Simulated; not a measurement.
# Ge6ZrCo6, a composed functional: a self-consistent calculation at fixed positions

Program: an electronic-structure code (development build), plane waves with its own PAW datasets. The cell is strained, with displaced atoms. It was generated, and needn't be a real material.

## Input

Lengths are in Å, energies in eV and positions fractional. Keys for the starting density, mixing and convergence are left out.

```yaml
crystal:
  lattice:
    - [2.624889, 4.476008, -0.013188]
    - [-2.471365, 4.387371, 0.008366]
    - [-0.033253, -0.004296, 7.879674]
  atoms:
    - { symbol: Ge, position: [0.395434, 0.347123, 0.033442] }
    - { symbol: Ge, position: [0.626847, 0.698709, 0.987771] }
    - { symbol: Ge, position: [0.986248, 0.050114, 0.355468] }
    - { symbol: Ge, position: [0.013374, 0.993092, 0.628206] }
    - { symbol: Zr, position: [0.050788, 0.947029, 0.024215] }
    - { symbol: Co, position: [0.489371, 0.560058, 0.229808] }
    - { symbol: Co, position: [0.480369, 0.004231, 0.237373] }
    - { symbol: Co, position: [0.032774, 0.508859, 0.247615] }
    - { symbol: Co, position: [0.001359, 0.499954, 0.704359] }
    - { symbol: Co, position: [0.45046, 0.981891, 0.760758] }
    - { symbol: Co, position: [0.519666, 0.448113, 0.75336] }
    - { symbol: Ge, position: [0.39961, 0.303288, 0.469715] }
    - { symbol: Ge, position: [0.774409, 0.599297, 0.488621] }
kpoints:
  mp_grid: { grid: [4, 4, 3], shift: [0.0, 0.5, 0.0] }
magnetization:
  spin_polarized: false
scf:
  occupations: { method: fermi_dirac, width: 0.0243 }
  lower_state_search: "off"
hamiltonian:
  pseudopotentials: { kind: paw }
  xc:
    exchange: { pbe: { weight: 1.0, kappa: 0.76, mu: 0.178 } }
    correlation: pbesol
basis:
  ecutwfc: 420
```

## Result

- Free energy: -60533.7494 eV per cell, -4656.4423 eV per atom (its zero depends on the PAW datasets)
- Energy extrapolated to zero smearing: -60533.7416 eV per cell
- Valence electrons: 198
- k-points at the start of the run: 24
- Spin: not polarised

Electrons near each atom are the smooth valence density's integral over a sphere (radii in Å: Ge 1.40, Zr 1.40, Co 1.39). The spheres may overlap, only waves up to 11 Å⁻¹ are summed, and the values aren't ionic charges.

| Atom | Electrons |
|---|---|
| Ge 1 | 13.72 |
| Ge 2 | 13.55 |
| Ge 3 | 13.38 |
| Ge 4 | 13.28 |
| Zr 5 | 10.16 |
| Co 6 | 17.52 |
| Co 7 | 17.32 |
| Co 8 | 17.15 |
| Co 9 | 17.17 |
| Co 10 | 16.94 |
| Co 11 | 16.85 |
| Ge 12 | 13.23 |
| Ge 13 | 13.66 |

Long-wave Fourier components of the smooth valence density, as its integral over the cell times exp(-iG·r), in electrons:

| h k l | d, Å | Re | Im |
|---|---|---|---|
| 0 0 1 | 7.880 | -6.21 | -8.12 |
| 1 0 0 | 4.484 | -22.6 | -5.54 |
| 1 1 0 | 4.430 | -14.6 | -3.99 |
| 0 1 0 | 4.351 | -20.6 | -0.13 |
| 0 0 2 | 3.940 | -35.7 | -11.3 |
| 1 0 -1 | 3.910 | -20.0 | -7.28 |
| 1 0 1 | 3.884 | -28.6 | -4.85 |
| 1 1 -1 | 3.863 | -1.25 | -1.48 |
| 1 1 1 | 3.860 | 6.22 | 0.43 |
| 0 1 1 | 3.820 | 1.45 | 11.3 |
| 0 1 -1 | 3.798 | -1.92 | 9.08 |
| 1 0 -2 | 2.971 | 14.1 | 17.7 |
| 1 0 2 | 2.948 | 4.09 | 4.08 |
| 1 1 -2 | 2.945 | 7.15 | 6.54 |

This state isn't known to be the ground state.
